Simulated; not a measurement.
# AgNa4P2, PBE with spin-orbit coupling: a self-consistent calculation at fixed positions

Program: an electronic-structure code (development build), plane waves with its own PAW datasets. The cell is a known structure type with other elements put in, then strained and with its atoms displaced. It was generated, and needn't be a real material.

## Input

Lengths are in Å, energies in eV and positions fractional. Keys for the starting density, mixing and convergence are left out.

```yaml
crystal:
  lattice:
    - [2.856808, 4.785247, 0.066274]
    - [-2.752889, 4.725249, -0.030475]
    - [-2.634346, 1.587805, 8.844725]
  atoms:
    - { symbol: Ag, position: [0.006484, 0.993388, 0.017483] }
    - { symbol: Na, position: [0.386047, 0.232798, 0.183847] }
    - { symbol: Na, position: [0.566181, 0.751198, 0.850563] }
    - { symbol: P, position: [0.128654, 0.788379, 0.273282] }
    - { symbol: P, position: [0.885239, 0.227107, 0.709421] }
    - { symbol: Na, position: [0.253719, 0.581939, 0.609952] }
    - { symbol: Na, position: [0.786193, 0.42479, 0.375012] }
kpoints:
  mp_grid: { grid: [4, 4, 2], shift: [0.0, 0.5, 0.0] }
magnetization:
  noncollinear: true
  spin_orbit: true
scf:
  occupations: { method: cold, width: 0.0164 }
hamiltonian:
  pseudopotentials: { kind: paw_fr }
  xc: pbe
basis:
  ecutwfc: 420
```

## Result

- Free energy: -15050.6191 eV per cell, -2150.0884 eV per atom (its zero depends on the PAW datasets)
- Energy extrapolated to zero smearing: -15050.6188 eV per cell
- Valence electrons: 65
- k-points at the start of the run: 16
- Spin: spinor wavefunctions, with every site's spin moment under 0.01 μB

Electrons near each atom are the smooth valence density's integral over a sphere (radii in Å: Ag 1.40, Na 1.40, P 1.39). The spheres may overlap, only waves up to 11 Å⁻¹ are summed, and the values aren't ionic charges.

| Atom | Electrons |
|---|---|
| Ag 1 | 18.07 |
| Na 2 | 8.17 |
| Na 3 | 8.14 |
| P 4 | 4.34 |
| P 5 | 4.10 |
| Na 6 | 8.18 |
| Na 7 | 8.18 |

Long-wave Fourier components of the smooth valence density, as its integral over the cell times exp(-iG·r), in electrons:

| h k l | d, Å | Re | Im |
|---|---|---|---|
| 0 0 1 | 8.883 | 12.0 | -3.58 |
| 1 0 0 | 4.824 | 9.90 | -3.03 |
| 0 1 1 | 4.688 | 14.7 | -0.18 |
| 1 1 0 | 4.675 | 18.6 | -3.14 |
| 0 1 0 | 4.541 | 4.49 | 0.92 |
| 1 0 -1 | 4.530 | 8.77 | 2.83 |
| 1 1 1 | 4.488 | 10.8 | 0.11 |
| 0 0 2 | 4.441 | 3.18 | -2.31 |
| 1 0 1 | 3.998 | 5.64 | -3.54 |
| 1 1 -1 | 3.857 | 1.65 | -3.10 |
| 0 1 2 | 3.840 | 4.19 | -0.26 |
| 0 1 -1 | 3.607 | 35.2 | 3.70 |
| 1 1 2 | 3.560 | 36.4 | -4.05 |
| 1 0 -2 | 3.539 | 34.7 | 4.58 |

A later search on this cell and these settings reached a state 2.6 meV per atom lower, so the state above isn't the ground state.
